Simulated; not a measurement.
# B4Ir5MoEr2, RPBE: a self-consistent calculation at fixed positions

Program: an electronic-structure code (development build), plane waves with its own PAW datasets. The cell is a crystal's, with a point defect. It was generated, and needn't be a real material.

## Input

Lengths are in Å, energies in eV and positions fractional. Keys for the starting density, mixing and convergence are left out.

```yaml
crystal:
  lattice:
    - [5.369218, -0.099558, 0.00754]
    - [2.770924, -4.738409, -0.027711]
    - [0.120281, -0.044017, -5.995587]
  atoms:
    - { symbol: B, position: [0.316514, 0.345665, 0.994124] }
    - { symbol: B, position: [0.332748, 0.335908, 0.500564] }
    - { symbol: B, position: [0.654403, 0.672358, 0.008094] }
    - { symbol: B, position: [0.678156, 0.660504, 0.494074] }
    - { symbol: Ir, position: [0.502101, 0.495191, 0.245294] }
    - { symbol: Ir, position: [0.48873, 0.51049, 0.739746] }
    - { symbol: Ir, position: [0.011945, 0.490827, 0.245497] }
    - { symbol: Ir, position: [0.010343, 0.502828, 0.756519] }
    - { symbol: Mo, position: [0.491358, 0.009347, 0.242525] }
    - { symbol: Ir, position: [0.512132, 0.985026, 0.75839] }
    - { symbol: Er, position: [0.004995, 0.009132, 0.003574] }
    - { symbol: Er, position: [0.012145, 0.984041, 0.477304] }
kpoints:
  mp_grid: { grid: [4, 4, 3], shift: [0.0, 0.5, 0.5] }
magnetization:
  spin_polarized: false
scf:
  occupations: { method: fermi_dirac }
  lower_state_search: "off"
hamiltonian:
  pseudopotentials: { kind: paw }
  xc: rpbe
basis:
  ecutwfc: 420
```

## Result

- Free energy: -89534.5993 eV per cell, -7461.2166 eV per atom (its zero depends on the PAW datasets)
- Energy extrapolated to zero smearing: -89534.0496 eV per cell
- Valence electrons: 155
- k-points at the start of the run: 24
- Spin: not polarised

Electrons near each atom are the smooth valence density's integral over a sphere (radii in Å: B 1.15, Ir 1.40, Mo 1.40, Er 1.40). The spheres may overlap, only waves up to 11 Å⁻¹ are summed, and the values aren't ionic charges.

| Atom | Electrons |
|---|---|
| B 1 | 3.62 |
| B 2 | 3.43 |
| B 3 | 3.49 |
| B 4 | 3.33 |
| Ir 5 | 16.53 |
| Ir 6 | 16.45 |
| Ir 7 | 16.66 |
| Ir 8 | 16.60 |
| Mo 9 | 13.32 |
| Ir 10 | 16.47 |
| Er 11 | 20.22 |
| Er 12 | 20.21 |

Long-wave Fourier components of the smooth valence density, as its integral over the cell times exp(-iG·r), in electrons:

| h k l | d, Å | Re | Im |
|---|---|---|---|
| 0 0 1 | 5.995 | 2.04 | -0.57 |
| 1 1 0 | 4.732 | 7.55 | 0.27 |
| 0 1 0 | 4.686 | 2.03 | 1.46 |
| 1 0 0 | 4.585 | 7.81 | -4.29 |
| 1 1 1 | 3.757 | -2.75 | -7.08 |
| 0 1 1 | 3.717 | -2.39 | -2.74 |
| 1 1 -1 | 3.673 | -1.59 | 3.19 |
| 0 1 -1 | 3.668 | 4.17 | -2.22 |
| 1 0 1 | 3.658 | -0.21 | -4.48 |
| 1 0 -1 | 3.626 | 0.80 | 5.51 |
| 0 0 2 | 2.998 | -23.1 | 2.20 |
| 1 2 0 | 2.744 | 15.5 | -1.37 |
| 2 1 0 | 2.683 | 11.5 | -0.86 |
| 1 -1 0 | 2.658 | 15.3 | 1.39 |

This state isn't known to be the ground state.
